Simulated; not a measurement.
# O2Ho2Te, r2SCAN: a self-consistent calculation at fixed positions

Program: an electronic-structure code (development build), plane waves with its own PAW datasets. The cell is a known structure type with other elements put in, then strained and with its atoms displaced. It was generated, and needn't be a real material.

## Input

Lengths are in Å, energies in eV and positions fractional. Keys for the starting density, mixing and convergence are left out.

```yaml
crystal:
  lattice:
    - [3.869444, -0.013465, 0.068502]
    - [-1.946383, 3.355996, -0.012059]
    - [0.121745, 0.045543, 7.021034]
  atoms:
    - { symbol: O, position: [0.335826, 0.713621, 0.62354] }
    - { symbol: O, position: [0.671206, 0.314295, 0.35764] }
    - { symbol: Ho, position: [0.338257, 0.623927, 0.278861] }
    - { symbol: Ho, position: [0.629994, 0.342482, 0.720479] }
    - { symbol: Te, position: [0.898458, 0.929469, 0.988945] }
kpoints:
  mp_grid: { grid: [5, 5, 3], shift: [0.5, 0.0, 0.5] }
magnetization:
  spin_polarized: false
scf:
  occupations: { method: fermi_dirac }
  lower_state_search: standard
hamiltonian:
  pseudopotentials: { kind: paw }
  xc: r2scan
basis:
  ecutwfc: 500
```

## Result

- Free energy: -30795.7828 eV per cell, -6159.1566 eV per atom (its zero depends on the PAW datasets)
- Energy extrapolated to zero smearing: -30795.4530 eV per cell
- Valence electrons: 70
- k-points at the start of the run: 38
- Spin: not polarised

Electrons near each atom are the smooth valence density's integral over a sphere (radii in Å: O 0.95, Ho 1.40, Te 1.40). The spheres may overlap, only waves up to 11 Å⁻¹ are summed, and the values aren't ionic charges.

| Atom | Electrons |
|---|---|
| O 1 | 5.67 |
| O 2 | 5.68 |
| Ho 3 | 18.97 |
| Ho 4 | 18.96 |
| Te 5 | 14.46 |

Long-wave Fourier components of the smooth valence density, as its integral over the cell times exp(-iG·r), in electrons:

| h k l | d, Å | Re | Im |
|---|---|---|---|
| 0 0 1 | 7.017 | -0.33 | 0.53 |
| 0 0 2 | 3.509 | -18.2 | 1.25 |
| 1 -1 0 | 3.360 | -3.02 | 1.61 |
| 0 1 0 | 3.349 | -12.0 | 2.81 |
| 1 0 0 | 3.339 | -14.1 | 4.55 |
| 1 0 1 | 3.059 | -1.86 | 4.75 |
| 1 -1 1 | 3.059 | 35.8 | 2.32 |
| 0 1 1 | 3.038 | 27.5 | 7.39 |
| 0 1 -1 | 3.007 | -0.26 | 0.43 |
| 1 -1 -1 | 3.003 | -6.18 | 1.45 |
| 1 0 -1 | 2.973 | 28.9 | 7.60 |
| 1 0 2 | 2.465 | 18.9 | 6.91 |
| 1 -1 2 | 2.456 | 10.3 | 3.67 |
| 0 1 2 | 2.439 | 21.1 | 5.19 |

This state isn't known to be the ground state.
